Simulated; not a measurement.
# GeBaAg2Se4Pt, PBE: a self-consistent calculation at fixed positions

Program: an electronic-structure code (development build), plane waves with its own PAW datasets. The cell is a crystal's, with a point defect. It was generated, and needn't be a real material.

## Input

Lengths are in Å, energies in eV and positions fractional. Keys for the starting density, mixing and convergence are left out.

```yaml
crystal:
  lattice:
    - [-3.641249, 3.840067, 4.448296]
    - [3.760153, -3.611442, 4.348783]
    - [3.643628, 3.613754, -4.247095]
  atoms:
    - { symbol: Ge, position: [0.5032, 0.49551, 0.995495] }
    - { symbol: Ba, position: [0.999748, 0.004972, 0.00926] }
    - { symbol: Ag, position: [0.707813, 0.207334, 0.502475] }
    - { symbol: Ag, position: [0.278528, 0.789812, 0.499421] }
    - { symbol: Se, position: [0.850663, 0.851424, 0.375692] }
    - { symbol: Se, position: [0.475086, 0.476064, 0.62685] }
    - { symbol: Se, position: [0.150215, 0.530425, 0.998045] }
    - { symbol: Se, position: [0.528965, 0.150501, 0.996437] }
    - { symbol: Pt, position: [0.638859, 0.574365, 0.404703] }
kpoints:
  mp_grid: { grid: [3, 3, 4], shift: [0.5, 0.5, 0.5] }
magnetization:
  spin_polarized: false
scf:
  occupations: { method: fermi_dirac }
  lower_state_search: "off"
hamiltonian:
  pseudopotentials: { kind: paw }
  xc: pbe
basis:
  ecutwfc: 420
```

## Result

- Free energy: -59828.3697 eV per cell, -6647.5966 eV per atom (its zero depends on the PAW datasets)
- Energy extrapolated to zero smearing: -59828.3605 eV per cell
- Valence electrons: 144
- k-points at the start of the run: 18
- Spin: not polarised

Electrons near each atom are the smooth valence density's integral over a sphere (radii in Å: Ge 1.40, Ba 1.40, Ag 1.40, Se 1.40, Pt 1.40). The spheres may overlap, only waves up to 11 Å⁻¹ are summed, and the values aren't ionic charges.

| Atom | Electrons |
|---|---|
| Ge 1 | 13.32 |
| Ba 2 | 7.30 |
| Ag 3 | 17.92 |
| Ag 4 | 17.89 |
| Se 5 | 15.23 |
| Se 6 | 15.20 |
| Se 7 | 14.94 |
| Se 8 | 15.04 |
| Pt 9 | 17.31 |

Long-wave Fourier components of the smooth valence density, as its integral over the cell times exp(-iG·r), in electrons:

| h k l | d, Å | Re | Im |
|---|---|---|---|
| 1 0 0 | 5.835 | -34.0 | 12.2 |
| 0 1 0 | 5.738 | -21.8 | 7.01 |
| 1 0 -1 | 5.586 | -7.62 | -13.4 |
| 0 1 -1 | 5.537 | -18.3 | -12.9 |
| 1 -1 0 | 5.251 | 7.19 | -7.38 |
| 0 0 1 | 5.248 | -18.5 | -7.66 |
| 1 1 -1 | 4.393 | -27.9 | 12.2 |
| 1 -1 1 | 3.723 | -3.52 | -2.35 |
| 1 -1 -1 | 3.701 | 1.93 | 11.5 |
| 1 1 0 | 3.466 | 39.5 | 25.7 |
| 2 0 -1 | 3.399 | 43.8 | -26.1 |
| 0 2 -1 | 3.340 | 33.2 | -23.2 |
| 1 1 -2 | 3.278 | 25.8 | 30.1 |
| 1 0 1 | 3.173 | 16.7 | -28.3 |

This state isn't known to be the ground state.
